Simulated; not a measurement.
# Al4Li9, PBE: a self-consistent calculation at fixed positions

Program: an electronic-structure code (development build), plane waves with its own PAW datasets. The cell is a slab in vacuum. It was generated, and needn't be a real material.

## Input

Lengths are in Å, energies in eV and positions fractional. Keys for the starting density, mixing and convergence are left out.

```yaml
crystal:
  lattice:
    - [9.547289, 0.0, 0.0]
    - [1.084249, -4.397485, 0.0]
    - [0.0, 0.0, 17.918953]
  atoms:
    - { symbol: Al, position: [0.835955, 0.040481, 0.19255] }
    - { symbol: Al, position: [0.359296, 0.797064, 0.056056] }
    - { symbol: Al, position: [0.799903, 0.630297, 0.115551] }
    - { symbol: Al, position: [0.337312, 0.421712, 0.144611] }
    - { symbol: Li, position: [0.062219, 0.054758, 0.143628] }
    - { symbol: Li, position: [0.822513, 0.025873, 0.023128] }
    - { symbol: Li, position: [0.324655, 0.828672, 0.218931] }
    - { symbol: Li, position: [0.533733, 0.695232, 0.158458] }
    - { symbol: Li, position: [0.556668, 0.268856, 0.072484] }
    - { symbol: Li, position: [0.750204, 0.598566, 0.27908] }
    - { symbol: Li, position: [0.530136, 0.25193, 0.272806] }
    - { symbol: Li, position: [0.03246, 0.524311, 0.211534] }
    - { symbol: Li, position: [0.084851, 0.412226, 0.030535] }
kpoints:
  mp_grid: { grid: [2, 4, 1], shift: [0.5, 0.0, 0.0] }
magnetization:
  spin_polarized: false
scf:
  occupations: { method: fermi_dirac }
  lower_state_search: "off"
hamiltonian:
  pseudopotentials: { kind: paw }
  xc: pbe
basis:
  ecutwfc: 420
```

## Result

- Free energy: -3987.7575 eV per cell, -306.7506 eV per atom (its zero depends on the PAW datasets)
- Energy extrapolated to zero smearing: -3987.6567 eV per cell
- Valence electrons: 39
- k-points at the start of the run: 4
- Spin: not polarised

Electrons near each atom are the smooth valence density's integral over a sphere (radii in Å: Al 1.40, Li 1.40). The spheres may overlap, only waves up to 11 Å⁻¹ are summed, and the values aren't ionic charges.

| Atom | Electrons |
|---|---|
| Al 1 | 2.02 |
| Al 2 | 1.92 |
| Al 3 | 2.02 |
| Al 4 | 2.12 |
| Li 5 | 2.72 |
| Li 6 | 2.50 |
| Li 7 | 2.75 |
| Li 8 | 2.94 |
| Li 9 | 2.68 |
| Li 10 | 2.48 |
| Li 11 | 2.43 |
| Li 12 | 2.61 |
| Li 13 | 2.38 |

Long-wave Fourier components of the smooth valence density, as its integral over the cell times exp(-iG·r), in electrons:

| h k l | d, Å | Re | Im |
|---|---|---|---|
| 0 0 1 | 17.919 | 19.9 | -26.5 |
| 1 0 0 | 9.270 | -1.32 | 2.23 |
| 0 0 2 | 8.960 | -5.48 | -18.4 |
| 1 0 1 | 8.233 | 2.42 | 1.65 |
| 1 0 -1 | 8.233 | -0.94 | -2.03 |
| 1 0 2 | 6.442 | 0.56 | -0.86 |
| 1 0 -2 | 6.442 | 3.07 | -0.61 |
| 0 0 3 | 5.973 | -4.83 | -1.37 |
| 1 0 3 | 5.021 | -0.79 | 2.72 |
| 1 0 -3 | 5.021 | 0.48 | 2.77 |
| 2 0 0 | 4.635 | 2.81 | 1.10 |
| 2 0 1 | 4.487 | 2.55 | -1.68 |
| 2 0 -1 | 4.487 | 1.23 | 2.91 |
| 0 0 4 | 4.480 | 3.37 | -1.08 |

This state isn't known to be the ground state.
